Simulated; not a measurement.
# Br4I2Bi2Ba2, PBE: a self-consistent calculation at fixed positions

Program: an electronic-structure code (development build), plane waves with its own PAW datasets. The cell is a known structure type with other elements put in, at an estimated volume. It was generated, and needn't be a real material.

## Input

Lengths are in Å, energies in eV and positions fractional. Keys for the starting density, mixing and convergence are left out.

```yaml
crystal:
  lattice:
    - [6.812227, 0.0, 0.0]
    - [3.406113, -7.89557, 0.0]
    - [0.0, 0.0, -6.555468]
  atoms:
    - { symbol: Br, position: [0.251, 0.0, 0.0] }
    - { symbol: Br, position: [0.749, 0.0, 0.5] }
    - { symbol: Br, position: [0.749, 0.0, 0.0] }
    - { symbol: Br, position: [0.251, 0.0, 0.5] }
    - { symbol: I, position: [0.748, 0.504, 0.75] }
    - { symbol: I, position: [0.252, 0.496, 0.25] }
    - { symbol: Bi, position: [0.0689, 0.8622, 0.75] }
    - { symbol: Bi, position: [0.9311, 0.1378, 0.25] }
    - { symbol: Ba, position: [0.3971, 0.2058, 0.75] }
    - { symbol: Ba, position: [0.6029, 0.7942, 0.25] }
kpoints:
  mp_grid: { grid: [3, 3, 3], shift: [0.0, 0.5, 0.5] }
magnetization:
  spin_polarized: false
scf:
  occupations: { method: fermi_dirac, width: 0.0201 }
  lower_state_search: "off"
hamiltonian:
  pseudopotentials: { kind: paw }
  xc: pbe
basis:
  ecutwfc: 420
```

## Result

- Free energy: -62852.9314 eV per cell, -6285.2931 eV per atom (its zero depends on the PAW datasets)
- Energy extrapolated to zero smearing: -62852.9313 eV per cell
- Valence electrons: 112
- k-points at the start of the run: 8
- Spin: not polarised

Electrons near each atom are the smooth valence density's integral over a sphere (radii in Å: Br 1.40, I 1.40, Bi 1.40, Ba 1.40). The spheres may overlap, only waves up to 11 Å⁻¹ are summed, and the values aren't ionic charges.

| Atom | Electrons |
|---|---|
| Br 1 | 6.39 |
| Br 2 | 6.39 |
| Br 3 | 6.39 |
| Br 4 | 6.39 |
| I 5 | 15.07 |
| I 6 | 15.07 |
| Bi 7 | 13.02 |
| Bi 8 | 13.02 |
| Ba 9 | 7.48 |
| Ba 10 | 7.48 |

Long-wave Fourier components of the smooth valence density, as its integral over the cell times exp(-iG·r), in electrons:

| h k l | d, Å | Re | Im |
|---|---|---|---|
| 0 1 0 | 7.896 | 14.9 | 0.00 |
| 1 1 0 | 6.255 | 10.5 | 0.00 |
| 1 0 0 | 6.255 | 10.5 | 0.00 |
| 0 1 1 | 5.044 | -6.06 | 0.00 |
| 0 1 -1 | 5.044 | 6.06 | 0.00 |
| 1 1 1 | 4.526 | 10.4 | 0.00 |
| 1 1 -1 | 4.526 | -10.4 | 0.00 |
| 1 0 1 | 4.526 | -10.4 | 0.00 |
| 1 0 -1 | 4.526 | 10.4 | 0.00 |
| 1 2 0 | 4.165 | 10.1 | 0.00 |
| 1 -1 0 | 4.165 | 10.1 | 0.00 |
| 0 2 0 | 3.948 | 29.8 | 0.00 |
| 1 2 1 | 3.516 | -48.8 | 0.00 |
| 1 2 -1 | 3.516 | 48.8 | 0.00 |

This state isn't known to be the ground state.
